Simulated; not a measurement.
# YbS2RbSb2Rh2Ca, r2SCAN +U: a self-consistent calculation at fixed positions

Program: an electronic-structure code (development build), plane waves with its own PAW datasets. The cell is a stack of two films. It was generated, and needn't be a real material.

## Input

Lengths are in Å, energies in eV and positions fractional. Keys for the starting density, mixing and convergence are left out.

```yaml
crystal:
  lattice:
    - [8.053171, 0.007496, 0.022199]
    - [0.003906, 4.168737, -0.058405]
    - [0.021607, -0.109043, 7.854952]
  atoms:
    - { symbol: Yb, position: [0.123513, 0.898877, 0.208848] }
    - { symbol: S, position: [0.902466, 0.390629, 0.163329] }
    - { symbol: S, position: [0.342281, 0.393748, 0.232725] }
    - { symbol: Rb, position: [0.629546, 0.877777, 0.209578] }
    - { symbol: Sb, position: [0.943125, 0.876987, 0.713406] }
    - { symbol: Sb, position: [0.459028, 0.355383, 0.557237] }
    - { symbol: Rh, position: [0.331958, 0.845227, 0.707296] }
    - { symbol: Rh, position: [0.076212, 0.375726, 0.55836] }
    - { symbol: Ca, position: [0.722891, 0.351939, 0.844519] }
kpoints:
  mp_grid: { grid: [3, 4, 3], shift: [0.5, 0.0, 0.5] }
magnetization:
  spin_polarized: false
scf:
  occupations: { method: gaussian, width: 0.0305 }
hamiltonian:
  pseudopotentials: { kind: paw }
  xc: r2scan
  hubbard:
    projectors: all-electron-ortho-atomic
    sites:
      - { species: Rh, l: d, u_eff: 0.86 }
      - { species: Yb, l: f, u_eff: 5.6 }
basis:
  ecutwfc: 500
```

## Result

- Free energy: -46549.3014 eV per cell, -5172.1446 eV per atom (its zero depends on the PAW datasets)
- Energy extrapolated to zero smearing: -46549.2997 eV per cell
- Valence electrons: 119
- k-points at the start of the run: 19
- Spin: not polarised

Electrons near each atom are the smooth valence density's integral over a sphere (radii in Å: Yb 1.40, S 1.32, Rb 1.40, Sb 1.40, Rh 1.40, Ca 1.40). The spheres may overlap, only waves up to 11 Å⁻¹ are summed, and the values aren't ionic charges.

| Atom | Electrons |
|---|---|
| Yb 1 | 22.09 |
| S 2 | 5.35 |
| S 3 | 5.32 |
| Rb 4 | 7.53 |
| Sb 5 | 13.15 |
| Sb 6 | 13.09 |
| Rh 7 | 16.07 |
| Rh 8 | 16.03 |
| Ca 9 | 8.44 |

Eigenvalues of the Hubbard occupation matrices (for one spin):

- Yb 1 4f: 0.99 0.99 0.99 0.99 1.00 1.00 1.00
- Rh 7 4d: 0.73 0.84 0.89 0.89 0.93
- Rh 8 4d: 0.75 0.83 0.88 0.89 0.90

Long-wave Fourier components of the smooth valence density, as its integral over the cell times exp(-iG·r), in electrons:

| h k l | d, Å | Re | Im |
|---|---|---|---|
| 1 0 0 | 8.053 | 16.6 | -22.4 |
| 0 0 1 | 7.853 | -18.9 | 7.22 |
| 1 0 1 | 5.638 | -3.67 | 7.71 |
| 1 0 -1 | 5.607 | 7.92 | 21.6 |
| 0 1 0 | 4.168 | 8.30 | 5.39 |
| 2 0 0 | 4.027 | 11.9 | -6.34 |
| 0 0 2 | 3.926 | -32.6 | -37.3 |
| 0 1 -1 | 3.724 | 8.14 | 18.1 |
| 1 1 0 | 3.704 | 19.4 | -1.41 |
| 1 -1 0 | 3.698 | -0.44 | -15.6 |
| 0 1 1 | 3.639 | 14.5 | 3.17 |
| 2 0 1 | 3.591 | -47.2 | -2.07 |
| 2 0 -1 | 3.575 | 11.7 | -6.97 |
| 1 0 2 | 3.537 | -28.1 | -2.42 |

This state isn't known to be the ground state.
